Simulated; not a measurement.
# Te6Nb3Ag, PBE: a self-consistent calculation at fixed positions

Program: an electronic-structure code (development build), plane waves with its own PAW datasets. The cell is a crystal's, with a point defect. It was generated, and needn't be a real material.

## Input

Lengths are in Å, energies in eV and positions fractional. Keys for the starting density, mixing and convergence are left out.

```yaml
crystal:
  lattice:
    - [0.077541, 3.818751, 0.009675]
    - [3.115442, -1.825324, 6.768688]
    - [6.585502, 0.122363, -6.736941]
  atoms:
    - { symbol: Te, position: [0.311594, 0.596961, 0.378323] }
    - { symbol: Te, position: [0.714155, 0.416505, 0.623966] }
    - { symbol: Te, position: [0.986688, 0.988259, 0.685913] }
    - { symbol: Te, position: [0.018765, 0.013509, 0.313158] }
    - { symbol: Te, position: [0.644674, 0.298383, 0.015892] }
    - { symbol: Te, position: [0.381567, 0.693995, 0.979954] }
    - { symbol: Nb, position: [0.647156, 0.276185, 0.294488] }
    - { symbol: Nb, position: [0.375057, 0.722289, 0.703722] }
    - { symbol: Nb, position: [0.985873, 0.999372, 0.997979] }
    - { symbol: Ag, position: [0.163342, 0.343665, 0.769305] }
kpoints:
  mp_grid: { grid: [5, 3, 2], shift: [0.5, 0.5, 0.0] }
magnetization:
  spin_polarized: false
scf:
  occupations: { method: fermi_dirac, width: 0.148 }
  lower_state_search: "off"
hamiltonian:
  pseudopotentials: { kind: paw }
  xc: pbe
basis:
  ecutwfc: 420
```

## Result

- Free energy: -63129.4698 eV per cell, -6312.9470 eV per atom (its zero depends on the PAW datasets)
- Energy extrapolated to zero smearing: -63129.3146 eV per cell
- Valence electrons: 154
- k-points at the start of the run: 16
- Spin: not polarised

Electrons near each atom are the smooth valence density's integral over a sphere (radii in Å: Te 1.40, Nb 1.40, Ag 1.40). The spheres may overlap, only waves up to 11 Å⁻¹ are summed, and the values aren't ionic charges.

| Atom | Electrons |
|---|---|
| Te 1 | 14.11 |
| Te 2 | 14.36 |
| Te 3 | 14.27 |
| Te 4 | 14.15 |
| Te 5 | 14.21 |
| Te 6 | 14.22 |
| Nb 7 | 11.24 |
| Nb 8 | 11.32 |
| Nb 9 | 11.18 |
| Ag 10 | 18.47 |

Long-wave Fourier components of the smooth valence density, as its integral over the cell times exp(-iG·r), in electrons:

| h k l | d, Å | Re | Im |
|---|---|---|---|
| 0 0 1 | 8.810 | 4.03 | 18.4 |
| 0 1 0 | 6.988 | -6.95 | -13.8 |
| 0 1 -1 | 6.762 | 9.60 | 7.44 |
| 0 1 1 | 4.721 | 6.59 | -11.9 |
| 0 1 -2 | 4.516 | -0.98 | 14.3 |
| 0 0 2 | 4.405 | -14.0 | 4.33 |
| 0 2 -1 | 3.731 | 2.95 | 5.92 |
| 1 0 0 | 3.713 | 5.20 | -9.36 |
| 1 -1 0 | 3.651 | 9.62 | 15.4 |
| 1 -1 1 | 3.534 | -15.5 | 9.14 |
| 1 0 -1 | 3.497 | -15.1 | -6.97 |
| 0 2 0 | 3.494 | 0.73 | 10.9 |
| 0 2 -2 | 3.381 | -23.4 | -9.95 |
| 1 0 1 | 3.351 | 2.54 | 7.26 |

This state isn't known to be the ground state.
